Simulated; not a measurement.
# NiRh2Se4, HSE06: a self-consistent calculation at fixed positions

Program: an electronic-structure code (development build), plane waves with its own PAW datasets. The cell matches entry 1008058 of the Crystallography Open Database, at 0.973 times its volume per atom.

## Input

Lengths are in Å, energies in eV and positions fractional. Keys for the starting density, mixing and convergence are left out.

```yaml
crystal:
  lattice:
    - [0.0, 3.61567, 0.0]
    - [6.224548, 0.0, 0.0]
    - [-2.902296, 1.807835, -5.368226]
  atoms:
    - { symbol: Ni, position: [0.0, 0.0, 0.0] }
    - { symbol: Rh, position: [0.266, 0.712, 0.468] }
    - { symbol: Rh, position: [0.734, 0.288, 0.532] }
    - { symbol: Se, position: [0.366, 0.981, 0.268] }
    - { symbol: Se, position: [0.634, 0.019, 0.732] }
    - { symbol: Se, position: [0.882, 0.455, 0.236] }
    - { symbol: Se, position: [0.118, 0.545, 0.764] }
kpoints:
  mp_grid: { grid: [4, 2, 2], shift: [0, 0, 0] }
magnetization:
  spin_polarized: false
scf:
  occupations: { method: fermi_dirac, width: 0.024 }
hamiltonian:
  pseudopotentials: { kind: paw }
  xc: hse06
basis:
  ecutwfc: 420
```

## Result

The hybrid ran on the mesh above. Its free energy and density were then corrected to a 5×4×4 mesh, by adding the change that a PBE run showed between the two meshes.

- Free energy: -40532.3755 eV per cell, -5790.3394 eV per atom (its zero depends on the PAW datasets)
- Valence electrons: 116
- k-points at the start of the run: 12
- Spin: not polarised

Electrons near each atom are the smooth valence density's integral over a sphere (radii in Å: Ni 1.38, Rh 1.40, Se 1.40). The spheres may overlap, only waves up to 11 Å⁻¹ are summed, and the values aren't ionic charges.

| Atom | Electrons |
|---|---|
| Ni 1 | 17.76 |
| Rh 2 | 16.58 |
| Rh 3 | 16.58 |
| Se 4 | 15.15 |
| Se 5 | 15.15 |
| Se 6 | 15.25 |
| Se 7 | 15.25 |

Long-wave Fourier components of the smooth valence density, as its integral over the cell times exp(-iG·r), in electrons:

| h k l | d, Å | Re | Im |
|---|---|---|---|
| 0 1 0 | 5.476 | 10.3 | 0.00 |
| 0 0 1 | 5.368 | -12.8 | 0.00 |
| 0 1 -1 | 5.293 | 16.3 | 0.00 |
| 1 0 0 | 3.427 | 13.7 | 0.00 |
| 1 0 1 | 3.427 | 13.7 | 0.00 |
| 0 1 1 | 3.156 | 15.5 | 0.00 |
| 1 1 0 | 3.126 | 11.6 | 0.00 |
| 1 -1 1 | 3.126 | 11.6 | 0.00 |
| 0 2 -1 | 3.110 | 17.2 | 0.00 |
| 0 1 -2 | 3.051 | 18.4 | 0.00 |
| 0 2 0 | 2.738 | 32.5 | 0.00 |
| 1 1 1 | 2.725 | -38.9 | 0.00 |
| 1 -1 0 | 2.725 | -38.9 | 0.00 |
| 0 0 2 | 2.684 | -8.57 | 0.00 |

This state isn't known to be the ground state.
